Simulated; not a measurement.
# CaSi6, a composed functional: a self-consistent calculation at fixed positions

Program: an electronic-structure code (development build), plane waves with its own PAW datasets. The cell is a known structure type with other elements put in, then strained and with its atoms displaced. It was generated, and needn't be a real material.

## Input

Lengths are in Å, energies in eV and positions fractional. Keys for the starting density, mixing and convergence are left out.

```yaml
crystal:
  lattice:
    - [4.946687, 0.02046, 0.033815]
    - [0.02046, 4.879819, 0.049355]
    - [0.033815, 0.049355, 4.908764]
  atoms:
    - { symbol: Ca, position: [0.511662, 0.499219, 0.484163] }
    - { symbol: Si, position: [0.039066, 0.000424, 0.301159] }
    - { symbol: Si, position: [0.978545, 0.998759, 0.712079] }
    - { symbol: Si, position: [0.332074, 0.987251, 0.991119] }
    - { symbol: Si, position: [0.729612, 0.983167, 0.039575] }
    - { symbol: Si, position: [0.985246, 0.278928, 0.993886] }
    - { symbol: Si, position: [0.018758, 0.72215, 0.03125] }
kpoints:
  mp_grid: { grid: [4, 4, 4], shift: [0.5, 0.5, 0.0] }
magnetization:
  spin_polarized: false
scf:
  occupations: { method: fermi_dirac, width: 0.0313 }
  lower_state_search: "off"
hamiltonian:
  pseudopotentials: { kind: paw }
  xc: { exchange: r2scan, correlation: pbesol }
basis:
  ecutwfc: 500
```

## Result

- Free energy: -5656.3363 eV per cell, -808.0480 eV per atom (its zero depends on the PAW datasets)
- Energy extrapolated to zero smearing: -5656.3302 eV per cell
- Valence electrons: 34
- k-points at the start of the run: 32
- Spin: not polarised

Electrons near each atom are the smooth valence density's integral over a sphere (radii in Å: Ca 1.40, Si 1.40). The spheres may overlap, only waves up to 11 Å⁻¹ are summed, and the values aren't ionic charges.

| Atom | Electrons |
|---|---|
| Ca 1 | 8.28 |
| Si 2 | 5.20 |
| Si 3 | 4.98 |
| Si 4 | 4.75 |
| Si 5 | 5.47 |
| Si 6 | 4.99 |
| Si 7 | 5.23 |

Long-wave Fourier components of the smooth valence density, as its integral over the cell times exp(-iG·r), in electrons:

| h k l | d, Å | Re | Im |
|---|---|---|---|
| 1 0 0 | 4.946 | 1.03 | 0.58 |
| 0 0 1 | 4.908 | 1.26 | -1.61 |
| 0 1 0 | 4.879 | 1.85 | 0.47 |
| 1 0 1 | 3.508 | 7.40 | 0.21 |
| 0 1 1 | 3.495 | 8.45 | 0.70 |
| 1 1 0 | 3.488 | 8.15 | -0.45 |
| 1 0 -1 | 3.460 | 7.57 | -0.65 |
| 1 -1 0 | 3.459 | 7.47 | -0.35 |
| 0 1 -1 | 3.426 | 7.46 | -0.06 |
| 1 1 1 | 2.876 | -6.28 | -0.01 |
| 1 -1 -1 | 2.834 | -6.29 | 1.15 |
| 1 -1 1 | 2.821 | -6.93 | 0.11 |
| 1 1 -1 | 2.811 | -6.33 | 0.94 |
| 2 0 0 | 2.473 | 6.27 | -0.47 |

This state isn't known to be the ground state.
